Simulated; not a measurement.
# Ru4Sb4S4, PBE: a self-consistent calculation at fixed positions

Program: an electronic-structure code (development build), plane waves with its own PAW datasets. The cell is disordered. It was generated, and needn't be a real material.

## Input

Lengths are in Å, energies in eV and positions fractional. Keys for the starting density, mixing and convergence are left out.

```yaml
crystal:
  lattice:
    - [6.692106, 0.270466, -0.624075]
    - [-0.294387, 5.659785, 0.902515]
    - [-0.838177, 0.725826, 6.631014]
  atoms:
    - { symbol: Ru, position: [0.252106, 0.355704, 0.67] }
    - { symbol: Ru, position: [0.531338, 0.561062, 0.055149] }
    - { symbol: Ru, position: [0.904208, 0.265433, 0.142024] }
    - { symbol: Ru, position: [0.337042, 0.869492, 0.634928] }
    - { symbol: Sb, position: [0.658224, 0.114308, 0.447555] }
    - { symbol: Sb, position: [0.629529, 0.562632, 0.550802] }
    - { symbol: Sb, position: [0.200514, 0.662928, 0.235868] }
    - { symbol: Sb, position: [0.000911, 0.656486, 0.814391] }
    - { symbol: S, position: [0.924798, 0.815349, 0.399892] }
    - { symbol: S, position: [0.796633, 0.018193, 0.854638] }
    - { symbol: S, position: [0.287696, 0.117967, 0.226942] }
    - { symbol: S, position: [0.546507, 0.028744, 0.059795] }
kpoints:
  mp_grid: { grid: [3, 3, 3], shift: [0.0, 0.5, 0.5] }
magnetization:
  spin_polarized: false
scf:
  occupations: { method: fermi_dirac }
  lower_state_search: "off"
hamiltonian:
  pseudopotentials: { kind: paw }
  xc: pbe
basis:
  ecutwfc: 420
```

## Result

- Free energy: -53050.9514 eV per cell, -4420.9126 eV per atom (its zero depends on the PAW datasets)
- Energy extrapolated to zero smearing: -53050.7116 eV per cell
- Valence electrons: 148
- k-points at the start of the run: 14
- Spin: not polarised

Electrons near each atom are the smooth valence density's integral over a sphere (radii in Å: Ru 1.40, Sb 1.40, S 1.32). The spheres may overlap, only waves up to 11 Å⁻¹ are summed, and the values aren't ionic charges.

| Atom | Electrons |
|---|---|
| Ru 1 | 14.71 |
| Ru 2 | 14.72 |
| Ru 3 | 14.86 |
| Ru 4 | 14.83 |
| Sb 5 | 13.17 |
| Sb 6 | 13.11 |
| Sb 7 | 13.07 |
| Sb 8 | 13.13 |
| S 9 | 5.37 |
| S 10 | 5.28 |
| S 11 | 5.32 |
| S 12 | 5.24 |

Long-wave Fourier components of the smooth valence density, as its integral over the cell times exp(-iG·r), in electrons:

| h k l | d, Å | Re | Im |
|---|---|---|---|
| 1 0 0 | 6.571 | -8.91 | -4.01 |
| 0 0 1 | 6.330 | -7.99 | 0.40 |
| 0 1 0 | 5.526 | -14.2 | 8.11 |
| 1 0 -1 | 5.135 | 1.99 | 4.86 |
| 0 1 1 | 4.860 | -19.6 | -5.53 |
| 1 1 0 | 4.299 | 11.3 | 3.90 |
| 1 -1 -1 | 4.185 | -7.78 | -3.14 |
| 1 -1 0 | 4.163 | -13.8 | 6.84 |
| 1 0 1 | 4.141 | 20.6 | 2.09 |
| 0 1 -1 | 3.700 | -0.21 | 1.98 |
| 1 1 1 | 3.678 | 2.31 | -23.3 |
| 1 1 -1 | 3.446 | 9.03 | 14.0 |
| 2 0 0 | 3.286 | -5.34 | -4.58 |
| 2 0 -1 | 3.208 | 30.5 | 13.0 |

This state isn't known to be the ground state.
